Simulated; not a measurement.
# AuCu, PBE: a self-consistent calculation at fixed positions

Program: an electronic-structure code (development build), plane waves with its own PAW datasets. The cell matches entry 9004223 of the Crystallography Open Database, at 1.020 times its volume per atom.

## Input

Lengths are in Å, energies in eV and positions fractional. Keys for the starting density, mixing and convergence are left out.

```yaml
crystal:
  lattice:
    - [2.818648, 0.0, 0.0]
    - [0.0, 2.818648, 0.0]
    - [0.0, 0.0, 3.694442]
  atoms:
    - { symbol: Au, position: [0.0, 0.0, 0.0] }
    - { symbol: Cu, position: [0.5, 0.5, 0.5] }
kpoints:
  mp_grid: { grid: [6, 6, 5], shift: [0.0, 0.0, 0.0] }
magnetization:
  spin_polarized: false
scf:
  occupations: { method: fermi_dirac }
  lower_state_search: "off"
hamiltonian:
  pseudopotentials: { kind: paw }
  xc: pbe
basis:
  ecutwfc: 420
```

## Result

- Free energy: -19774.5685 eV per cell, -9887.2843 eV per atom (its zero depends on the PAW datasets)
- Energy extrapolated to zero smearing: -19774.5573 eV per cell
- Valence electrons: 38
- k-points at the start of the run: 30
- Spin: not polarised

Electrons near each atom are the smooth valence density's integral over a sphere (radii in Å: Au 1.40, Cu 1.40). The spheres may overlap, only waves up to 11 Å⁻¹ are summed, and the values aren't ionic charges.

| Atom | Electrons |
|---|---|
| Au 1 | 18.00 |
| Cu 2 | 18.51 |

Long-wave Fourier components of the smooth valence density, as its integral over the cell times exp(-iG·r), in electrons:

| h k l | d, Å | Re | Im |
|---|---|---|---|
| 0 0 1 | 3.694 | -2.15 | 0.00 |
| 0 1 0 | 2.819 | -3.10 | 0.00 |
| 1 0 0 | 2.819 | -3.10 | 0.00 |
| 0 1 1 | 2.241 | 20.7 | 0.00 |
| 0 1 -1 | 2.241 | 20.7 | 0.00 |
| 1 0 1 | 2.241 | 20.7 | 0.00 |
| 1 0 -1 | 2.241 | 20.7 | 0.00 |
| 1 1 0 | 1.993 | 18.4 | 0.00 |
| 1 -1 0 | 1.993 | 18.4 | 0.00 |
| 0 0 2 | 1.847 | 16.7 | 0.00 |
| 1 1 1 | 1.754 | -4.68 | 0.00 |
| 1 1 -1 | 1.754 | -4.68 | 0.00 |
| 1 -1 1 | 1.754 | -4.68 | 0.00 |
| 1 -1 -1 | 1.754 | -4.68 | 0.00 |

This state isn't known to be the ground state.
